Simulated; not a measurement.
# Na2Sn2Si2, PBE: a self-consistent calculation at fixed positions

Program: an electronic-structure code (development build), plane waves with its own PAW datasets. The cell is a known structure type with other elements put in, at an estimated volume. It was generated, and needn't be a real material.

## Input

Lengths are in Å, energies in eV and positions fractional. Keys for the starting density, mixing and convergence are left out.

```yaml
crystal:
  lattice:
    - [1.93196, 3.346252, 0.0]
    - [-1.93196, 3.346252, 0.0]
    - [0.0, 0.0, 11.67259]
  atoms:
    - { symbol: Na, position: [0.3333, 0.3334, 0.7018] }
    - { symbol: Na, position: [0.6666, 0.6667, 0.2018] }
    - { symbol: Sn, position: [0.0, 0.0, 0.0] }
    - { symbol: Sn, position: [0.0, 0.0, 0.5] }
    - { symbol: Si, position: [0.3333, 0.3334, 0.3923] }
    - { symbol: Si, position: [0.6666, 0.6667, 0.8923] }
kpoints:
  mp_grid: { grid: [5, 5, 2], shift: [0.0, 0.0, 0.0] }
magnetization:
  spin_polarized: false
scf:
  occupations: { method: gaussian, width: 0.0178 }
  lower_state_search: "off"
hamiltonian:
  pseudopotentials: { kind: paw }
  xc: pbe
basis:
  ecutwfc: 420
```

## Result

- Free energy: -16291.7890 eV per cell, -2715.2982 eV per atom (its zero depends on the PAW datasets)
- Energy extrapolated to zero smearing: -16291.7878 eV per cell
- Valence electrons: 54
- k-points at the start of the run: 18
- Spin: not polarised

Electrons near each atom are the smooth valence density's integral over a sphere (radii in Å: Na 1.40, Sn 1.40, Si 1.40). The spheres may overlap, only waves up to 11 Å⁻¹ are summed, and the values aren't ionic charges.

| Atom | Electrons |
|---|---|
| Na 1 | 8.26 |
| Na 2 | 8.26 |
| Sn 3 | 12.40 |
| Sn 4 | 12.40 |
| Si 5 | 3.27 |
| Si 6 | 3.27 |

Long-wave Fourier components of the smooth valence density, as its integral over the cell times exp(-iG·r), in electrons:

| h k l | d, Å | Re | Im |
|---|---|---|---|
| 0 0 2 | 5.836 | 11.6 | -3.55 |
| 0 1 0 | 3.346 | 9.51 | 0.00 |
| 1 0 0 | 3.346 | 9.51 | 0.00 |
| 1 1 0 | 3.346 | 9.52 | 0.00 |
| 0 1 1 | 3.217 | 9.85 | 5.29 |
| 0 1 -1 | 3.217 | -9.84 | 5.30 |
| 1 0 1 | 3.217 | 9.84 | 5.30 |
| 1 0 -1 | 3.217 | -9.85 | 5.29 |
| 1 1 1 | 3.217 | -9.85 | -5.30 |
| 1 1 -1 | 3.217 | 9.85 | -5.30 |
| 0 0 4 | 2.918 | 18.8 | 13.0 |
| 0 1 2 | 2.903 | 21.0 | 2.75 |
| 0 1 -2 | 2.903 | 21.0 | -2.75 |
| 1 0 2 | 2.903 | 21.0 | 2.75 |

This state isn't known to be the ground state.
